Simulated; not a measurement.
# NdF3Rb, PBE +U: a self-consistent calculation at fixed positions

Program: an electronic-structure code (development build), plane waves with its own PAW datasets. The cell is a known structure type with other elements put in, at an estimated volume. It was generated, and needn't be a real material.

## Input

Lengths are in Å, energies in eV and positions fractional. Keys for the starting density, mixing and convergence are left out.

```yaml
crystal:
  lattice:
    - [4.98464506, 0.0, 0.0]
    - [0.0, 4.98464506, 0.0]
    - [0.0, 0.0, 4.98464506]
  atoms:
    - { symbol: Nd, position: [0.0, 0.0, 0.0], spin: 4.0 }
    - { symbol: F, position: [0.5, 0.0, 0.0] }
    - { symbol: F, position: [0.0, 0.5, 0.0] }
    - { symbol: F, position: [0.0, 0.0, 0.5] }
    - { symbol: Rb, position: [0.5, 0.5, 0.5] }
kpoints:
  mp_grid: { grid: [4, 4, 4], shift: [0.5, 0.5, 0.5] }
magnetization:
  spin_polarized: true
scf:
  occupations: { method: fermi_dirac, width: 0.0231 }
hamiltonian:
  pseudopotentials: { kind: paw }
  xc: pbe
  hubbard:
    projectors: all-electron-ortho-atomic
    sites: [{ species: Nd, l: f, u_eff: 6.91 }]
basis:
  ecutwfc: 420
```

## Result

- Free energy: -13030.3827 eV per cell, -2606.0765 eV per atom (its zero depends on the PAW datasets)
- Energy extrapolated to zero smearing: -13030.3827 eV per cell
- Valence electrons: 44
- k-points at the start of the run: 32 (the crystal's symmetry wasn't imposed)
- Spin: collinear
- Total spin moment of the cell: about 4.0 μB

Electrons near each atom are the smooth valence density's integral over a sphere (radii in Å: Nd 1.40, F 0.96, Rb 1.40). The spheres may overlap, only waves up to 11 Å⁻¹ are summed, and the values aren't ionic charges. The spin moments are the program's own, from other spheres that don't overlap.

| Atom | Electrons | Spin moment, μB |
|---|---|---|
| Nd 1 | 11.71 | 3.75 |
| F 2 | 6.68 | 0.00 |
| F 3 | 6.68 | 0.00 |
| F 4 | 6.68 | 0.00 |
| Rb 5 | 7.42 | 0.00 |

Eigenvalues of the Hubbard occupation matrices (spin up; spin down):

- Nd 1 4f: 0.00 0.00 0.00 0.99 0.99 0.99 0.99; 0.00 0.00 0.00 0.00 0.00 0.00 0.00

Long-wave Fourier components of the smooth valence density, as its integral over the cell times exp(-iG·r), in electrons:

| h k l | d, Å | Re | Im |
|---|---|---|---|
| 0 0 1 | 4.985 | 10.5 | 0.00 |
| 0 1 0 | 4.985 | 10.5 | 0.00 |
| 1 0 0 | 4.985 | 10.5 | 0.00 |
| 0 1 1 | 3.525 | 7.07 | 0.00 |
| 0 1 -1 | 3.525 | 7.09 | 0.00 |
| 1 0 1 | 3.525 | 7.07 | 0.00 |
| 1 0 -1 | 3.525 | 7.09 | 0.00 |
| 1 1 0 | 3.525 | 7.07 | 0.00 |
| 1 -1 0 | 3.525 | 7.09 | 0.00 |
| 1 1 1 | 2.878 | -13.7 | 0.00 |
| 1 1 -1 | 2.878 | -13.7 | 0.00 |
| 1 -1 1 | 2.878 | -13.7 | 0.00 |
| 1 -1 -1 | 2.878 | -13.7 | 0.00 |
| 0 0 2 | 2.492 | 23.3 | 0.00 |

This state isn't known to be the ground state. An open f shell has many self-consistent states, and a run often ends in a higher one.
